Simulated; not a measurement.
# O2Ce2S, PBE with spin-orbit coupling: a self-consistent calculation at fixed positions

Program: an electronic-structure code (development build), plane waves with its own PAW datasets. The cell is a known structure type with other elements put in, at an estimated volume. It was generated, and needn't be a real material.

## Input

Lengths are in Å, energies in eV and positions fractional. Keys for the starting density, mixing and convergence are left out.

```yaml
crystal:
  lattice:
    - [4.063388, 0.0, 0.0]
    - [-2.031694, 3.519, 0.0]
    - [0.0, 0.0, 6.963658]
  atoms:
    - { symbol: O, position: [0.6667, 0.3333, 0.6287] }
    - { symbol: O, position: [0.3333, 0.6667, 0.3713] }
    - { symbol: Ce, position: [0.66667, 0.33333, 0.27929] }
    - { symbol: Ce, position: [0.33333, 0.66667, 0.72071] }
    - { symbol: S, position: [0.0, 0.0, 0.0] }
kpoints:
  mp_grid: { grid: [5, 5, 3], shift: [0.0, 0.0, 0.5] }
magnetization:
  noncollinear: true
  spin_orbit: true
scf:
  occupations: { method: gaussian, width: 0.0435 }
hamiltonian:
  pseudopotentials: { kind: paw_fr }
  xc: pbe
basis:
  ecutwfc: 420
```

## Result

- Free energy: -15209.8618 eV per cell, -3041.9724 eV per atom (its zero depends on the PAW datasets)
- Energy extrapolated to zero smearing: -15209.8499 eV per cell
- Valence electrons: 42
- k-points at the start of the run: 24
- Spin: spinor wavefunctions, with every site's spin moment under 0.01 μB

Electrons near each atom are the smooth valence density's integral over a sphere (radii in Å: O 0.95, Ce 1.40, S 1.32). The spheres may overlap, only waves up to 11 Å⁻¹ are summed, and the values aren't ionic charges.

| Atom | Electrons |
|---|---|
| O 1 | 5.64 |
| O 2 | 5.64 |
| Ce 3 | 9.28 |
| Ce 4 | 9.28 |
| S 5 | 5.35 |

Long-wave Fourier components of the smooth valence density, as its integral over the cell times exp(-iG·r), in electrons:

| h k l | d, Å | Re | Im |
|---|---|---|---|
| 0 0 1 | 6.964 | -6.24 | 0.00 |
| 0 1 0 | 3.519 | -7.39 | 0.00 |
| 1 0 0 | 3.519 | -7.39 | 0.00 |
| 1 -1 0 | 3.519 | -7.39 | 0.00 |
| 0 0 2 | 3.482 | -7.81 | 0.00 |
| 0 1 1 | 3.141 | 4.49 | 0.00 |
| 0 1 -1 | 3.141 | 9.63 | 0.00 |
| 1 0 1 | 3.141 | 9.63 | 0.00 |
| 1 0 -1 | 3.141 | 4.49 | 0.00 |
| 1 -1 1 | 3.141 | 4.49 | 0.00 |
| 1 -1 -1 | 3.141 | 9.63 | 0.00 |
| 0 1 2 | 2.475 | 0.04 | 0.00 |
| 0 1 -2 | 2.475 | 9.58 | 0.00 |
| 1 0 2 | 2.475 | 9.58 | 0.00 |

A later search on this cell and these settings reached a state 35 meV per atom lower, so the state above isn't the ground state. An open f shell has many self-consistent states, and a run often ends in a higher one.
